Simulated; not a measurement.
# O3NdCr, LDA with spin-orbit coupling: a self-consistent calculation at fixed positions

Program: an electronic-structure code (development build), plane waves with its own PAW datasets. The cell matches entry 4124864 of the Crystallography Open Database, at 1.045 times its volume per atom.

## Input

Lengths are in Å, energies in eV and positions fractional. Keys for the starting density, mixing and convergence are left out.

```yaml
crystal:
  lattice:
    - [3.947673, 0.0, 0.0]
    - [0.0, 3.947673, 0.0]
    - [0.0, 0.0, 3.947673]
  atoms:
    - { symbol: O, position: [0.5, 0.5, 0.0] }
    - { symbol: O, position: [0.0, 0.5, 0.5] }
    - { symbol: O, position: [0.5, 0.0, 0.5] }
    - { symbol: Nd, position: [0.0, 0.0, 0.0] }
    - { symbol: Cr, position: [0.5, 0.5, 0.5] }
kpoints:
  mp_grid: { grid: [5, 5, 5], shift: [0.5, 0.5, 0.5] }
magnetization:
  noncollinear: true
  spin_orbit: true
scf:
  occupations: { method: fermi_dirac }
hamiltonian:
  pseudopotentials: { kind: paw_fr }
  xc: lda
basis:
  ecutwfc: 420
```

## Result

- Free energy: -12143.3321 eV per cell, -2428.6664 eV per atom (its zero depends on the PAW datasets)
- Energy extrapolated to zero smearing: -12143.0569 eV per cell
- Valence electrons: 46
- k-points at the start of the run: 10
- Spin: spinor wavefunctions, with every site's spin moment under 0.01 μB

Electrons near each atom are the smooth valence density's integral over a sphere (radii in Å: O 0.95, Nd 1.40, Cr 1.40). The spheres may overlap, only waves up to 11 Å⁻¹ are summed, and the values aren't ionic charges.

| Atom | Electrons |
|---|---|
| O 1 | 5.63 |
| O 2 | 5.63 |
| O 3 | 5.63 |
| Nd 4 | 11.35 |
| Cr 5 | 14.26 |

Long-wave Fourier components of the smooth valence density, as the integral over the cell of the density times exp(-iG·r), in electrons:

| h k l | d, Å | Re | Im |
|---|---|---|---|
| 0 0 1 | 3.948 | -7.23 | 0.00 |
| 0 1 0 | 3.948 | -7.23 | 0.00 |
| 1 0 0 | 3.948 | -7.23 | 0.00 |
| 0 1 1 | 2.791 | 10.5 | 0.00 |
| 0 1 -1 | 2.791 | 10.5 | 0.00 |
| 1 0 1 | 2.791 | 10.5 | 0.00 |
| 1 0 -1 | 2.791 | 10.5 | 0.00 |
| 1 1 0 | 2.791 | 10.5 | 0.00 |
| 1 -1 0 | 2.791 | 10.5 | 0.00 |
| 1 1 1 | 2.279 | 7.38 | 0.00 |
| 1 1 -1 | 2.279 | 7.38 | 0.00 |
| 1 -1 1 | 2.279 | 7.38 | 0.00 |
| 1 -1 -1 | 2.279 | 7.38 | 0.00 |
| 0 0 2 | 1.974 | 18.3 | 0.00 |

This state isn't known to be the ground state. An open f shell has many self-consistent states, and a run often ends in a higher one.
